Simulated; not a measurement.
# Sr2Mo2O8, a composed functional: a self-consistent calculation at fixed positions

Program: an electronic-structure code (development build), plane waves with its own PAW datasets. The cell matches entry 4001306 of the Crystallography Open Database, at 0.978 times its volume per atom.

## Input

Lengths are in Å, energies in eV and positions fractional. Keys for the starting density, mixing and convergence are left out.

```yaml
crystal:
  lattice:
    - [-2.68540827, 2.68540827, 5.98290284]
    - [2.68540827, -2.68540827, 5.98290284]
    - [2.68540827, 2.68540827, -5.98290284]
  atoms:
    - { symbol: Sr, position: [0.875, 0.625, 0.25] }
    - { symbol: Sr, position: [0.125, 0.375, 0.75] }
    - { symbol: Mo, position: [0.375, 0.125, 0.25] }
    - { symbol: Mo, position: [0.625, 0.875, 0.75] }
    - { symbol: O, position: [0.1579, 0.2806, 0.3519] }
    - { symbol: O, position: [0.7806, 0.9287, 0.1227] }
    - { symbol: O, position: [0.4287, 0.806, 0.1481] }
    - { symbol: O, position: [0.306, 0.6579, 0.3773] }
    - { symbol: O, position: [0.8421, 0.7194, 0.6481] }
    - { symbol: O, position: [0.2194, 0.0713, 0.8773] }
    - { symbol: O, position: [0.5713, 0.194, 0.8519] }
    - { symbol: O, position: [0.694, 0.3421, 0.6227] }
kpoints:
  mp_grid: { grid: [4, 4, 5], shift: [0.0, 0.0, 0.5] }
magnetization:
  spin_polarized: false
scf:
  occupations: { method: fermi_dirac }
  lower_state_search: "off"
hamiltonian:
  pseudopotentials: { kind: paw }
  xc: { exchange: rpbe, correlation: lyp }
basis:
  ecutwfc: 420
```

## Result

- Free energy: -21594.0528 eV per cell, -1799.5044 eV per atom (its zero depends on the PAW datasets)
- Energy extrapolated to zero smearing: -21594.0528 eV per cell
- Valence electrons: 96
- k-points at the start of the run: 42
- Spin: not polarised

Electrons near each atom are the smooth valence density's integral over a sphere (radii in Å: Sr 1.40, Mo 1.40, O 0.95). The spheres may overlap, only waves up to 11 Å⁻¹ are summed, and the values aren't ionic charges.

| Atom | Electrons |
|---|---|
| Sr 1 | 8.05 |
| Sr 2 | 8.05 |
| Mo 3 | 14.48 |
| Mo 4 | 14.48 |
| O 5 | 5.79 |
| O 6 | 5.79 |
| O 7 | 5.79 |
| O 8 | 5.79 |
| O 9 | 5.79 |
| O 10 | 5.79 |
| O 11 | 5.79 |
| O 12 | 5.79 |

Long-wave Fourier components of the smooth valence density, as its integral over the cell times exp(-iG·r), in electrons:

| h k l | d, Å | Re | Im |
|---|---|---|---|
| 0 1 0 | 4.900 | 10.6 | 0.00 |
| 0 1 -1 | 4.900 | 10.6 | 0.00 |
| 1 0 0 | 4.900 | -10.6 | 0.00 |
| 1 0 -1 | 4.900 | 10.6 | 0.00 |
| 0 2 -1 | 3.206 | 27.0 | 0.00 |
| 1 1 0 | 3.206 | -27.0 | 0.00 |
| 2 0 -1 | 3.206 | -27.0 | 0.00 |
| 1 1 -2 | 3.206 | 27.0 | 0.00 |
| 1 2 -1 | 3.202 | -12.2 | 0.00 |
| 1 2 -2 | 3.202 | 12.2 | 0.00 |
| 2 1 -1 | 3.202 | -12.2 | 0.00 |
| 2 1 -2 | 3.202 | -12.2 | 0.00 |
| 2 2 -2 | 2.991 | -7.56 | 0.00 |
| 1 -1 -1 | 2.685 | 2.85 | 0.00 |

This state isn't known to be the ground state.
